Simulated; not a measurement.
# S2Si2U2, PBE: a self-consistent calculation at fixed positions

Program: an electronic-structure code (development build), plane waves with its own PAW datasets. The cell matches entry 1537525 of the Crystallography Open Database, at 1.032 times its volume per atom.

## Input

Lengths are in Å, energies in eV and positions fractional. Keys for the starting density, mixing and convergence are left out.

```yaml
crystal:
  lattice:
    - [3.807022, 0.0, 0.0]
    - [0.0, 3.807022, 0.0]
    - [0.0, 0.0, 8.373023]
  atoms:
    - { symbol: S, position: [0.0, 0.0, 0.0] }
    - { symbol: S, position: [0.5, 0.5, 0.0] }
    - { symbol: Si, position: [0.0, 0.5, 0.635] }
    - { symbol: Si, position: [0.5, 0.0, 0.365] }
    - { symbol: U, position: [0.0, 0.5, 0.284] }
    - { symbol: U, position: [0.5, 0.0, 0.716] }
kpoints:
  mp_grid: { grid: [5, 5, 2], shift: [0.5, 0.5, 0.5] }
magnetization:
  spin_polarized: false
scf:
  occupations: { method: fermi_dirac }
  lower_state_search: "off"
hamiltonian:
  pseudopotentials: { kind: paw }
  xc: pbe
basis:
  ecutwfc: 420
```

## Result

- Free energy: -31257.6969 eV per cell, -5209.6162 eV per atom (its zero depends on the PAW datasets)
- Energy extrapolated to zero smearing: -31257.5120 eV per cell
- Valence electrons: 48
- k-points at the start of the run: 6
- Spin: not polarised

Electrons near each atom are the smooth valence density's integral over a sphere (radii in Å: S 1.32, Si 1.40, U 1.40). The spheres may overlap, only waves up to 11 Å⁻¹ are summed, and the values aren't ionic charges.

| Atom | Electrons |
|---|---|
| S 1 | 5.20 |
| S 2 | 5.20 |
| Si 3 | 3.52 |
| Si 4 | 3.52 |
| U 5 | 10.93 |
| U 6 | 10.93 |

Long-wave Fourier components of the smooth valence density, as the integral over the cell of the density times exp(-iG·r), in electrons:

| h k l | d, Å | Re | Im |
|---|---|---|---|
| 0 0 1 | 8.373 | 0.98 | 0.00 |
| 0 0 2 | 4.186 | -7.97 | 0.00 |
| 0 1 1 | 3.466 | 0.00 | 10.7 |
| 0 1 -1 | 3.466 | 0.00 | -10.7 |
| 1 0 1 | 3.466 | 0.00 | -10.7 |
| 1 0 -1 | 3.466 | 0.00 | 10.7 |
| 0 1 2 | 2.817 | 0.00 | -2.24 |
| 0 1 -2 | 2.817 | 0.00 | 2.24 |
| 1 0 2 | 2.817 | 0.00 | 2.24 |
| 1 0 -2 | 2.817 | 0.00 | -2.24 |
| 0 0 3 | 2.791 | 11.9 | 0.00 |
| 1 1 0 | 2.692 | -5.99 | 0.00 |
| 1 -1 0 | 2.692 | -5.99 | 0.00 |
| 1 1 1 | 2.563 | 6.12 | 0.00 |

This state isn't known to be the ground state.
